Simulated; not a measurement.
# Pt6Eu2P2, PBE: a self-consistent calculation at fixed positions

Program: an electronic-structure code (development build), plane waves with its own PAW datasets. The cell is strained, with displaced atoms. It was generated, and needn't be a real material.

## Input

Lengths are in Å, energies in eV and positions fractional. Keys for the starting density, mixing and convergence are left out.

```yaml
crystal:
  lattice:
    - [5.760013, 0.003384, -0.004175]
    - [0.003384, 5.751995, -0.004464]
    - [-0.00394, -0.004212, 5.421661]
  atoms:
    - { symbol: Pt, position: [0.964523, 0.527641, 0.140231] }
    - { symbol: Pt, position: [0.517585, 0.982332, 0.831649] }
    - { symbol: Pt, position: [0.241178, 0.256403, 0.47188] }
    - { symbol: Pt, position: [0.216981, 0.712211, 0.47353] }
    - { symbol: Pt, position: [0.76511, 0.788047, 0.490317] }
    - { symbol: Pt, position: [0.754742, 0.250496, 0.490845] }
    - { symbol: Eu, position: [0.946919, 0.984514, 0.959358] }
    - { symbol: Eu, position: [0.507105, 0.489772, 0.013761] }
    - { symbol: P, position: [0.976398, 0.477692, 0.740494] }
    - { symbol: P, position: [0.508161, 0.036829, 0.341524] }
kpoints:
  mp_grid: { grid: [3, 3, 4], shift: [0.5, 0.5, 0.5] }
magnetization:
  spin_polarized: true
scf:
  occupations: { method: cold, width: 0.0454 }
hamiltonian:
  pseudopotentials: { kind: paw }
  xc: pbe
basis:
  ecutwfc: 420
```

## Result

- Free energy: -94187.6506 eV per cell, -9418.7651 eV per atom (its zero depends on the PAW datasets)
- Energy extrapolated to zero smearing: -94187.6511 eV per cell
- Valence electrons: 152
- k-points at the start of the run: 18
- Spin: collinear
- Total spin moment of the cell: about 13.4 μB

Electrons near each atom are the smooth valence density's integral over a sphere (radii in Å: Pt 1.40, Eu 1.40, P 1.39). The spheres may overlap, only waves up to 11 Å⁻¹ are summed, and the values aren't ionic charges. The spin moments are the program's own, from other spheres that don't overlap.

| Atom | Electrons | Spin moment, μB |
|---|---|---|
| Pt 1 | 17.41 | -0.04 |
| Pt 2 | 17.16 | -0.04 |
| Pt 3 | 17.29 | -0.01 |
| Pt 4 | 17.12 | -0.02 |
| Pt 5 | 17.34 | -0.01 |
| Pt 6 | 17.54 | -0.01 |
| Eu 7 | 14.97 | 6.44 |
| Eu 8 | 14.86 | 6.54 |
| P 9 | 5.40 | -0.01 |
| P 10 | 6.11 | -0.01 |

Long-wave Fourier components of the smooth valence density, as its integral over the cell times exp(-iG·r), in electrons:

| h k l | d, Å | Re | Im |
|---|---|---|---|
| 1 0 0 | 5.760 | 4.87 | 11.5 |
| 0 1 0 | 5.752 | -0.55 | 2.65 |
| 0 0 1 | 5.422 | -18.2 | -2.60 |
| 1 1 0 | 4.072 | -9.96 | 14.3 |
| 1 -1 0 | 4.068 | -7.66 | 2.73 |
| 1 0 -1 | 3.951 | 0.26 | 19.7 |
| 0 1 -1 | 3.948 | -2.78 | -17.5 |
| 1 0 1 | 3.945 | -6.10 | -7.06 |
| 0 1 1 | 3.942 | -3.22 | 24.8 |
| 1 1 -1 | 3.260 | 7.21 | -4.78 |
| 1 -1 1 | 3.254 | 2.42 | -4.12 |
| 1 -1 -1 | 3.254 | 15.2 | -3.07 |
| 1 1 1 | 3.253 | 8.29 | -4.20 |
| 2 0 0 | 2.880 | -1.31 | 4.63 |

This state isn't known to be the ground state.
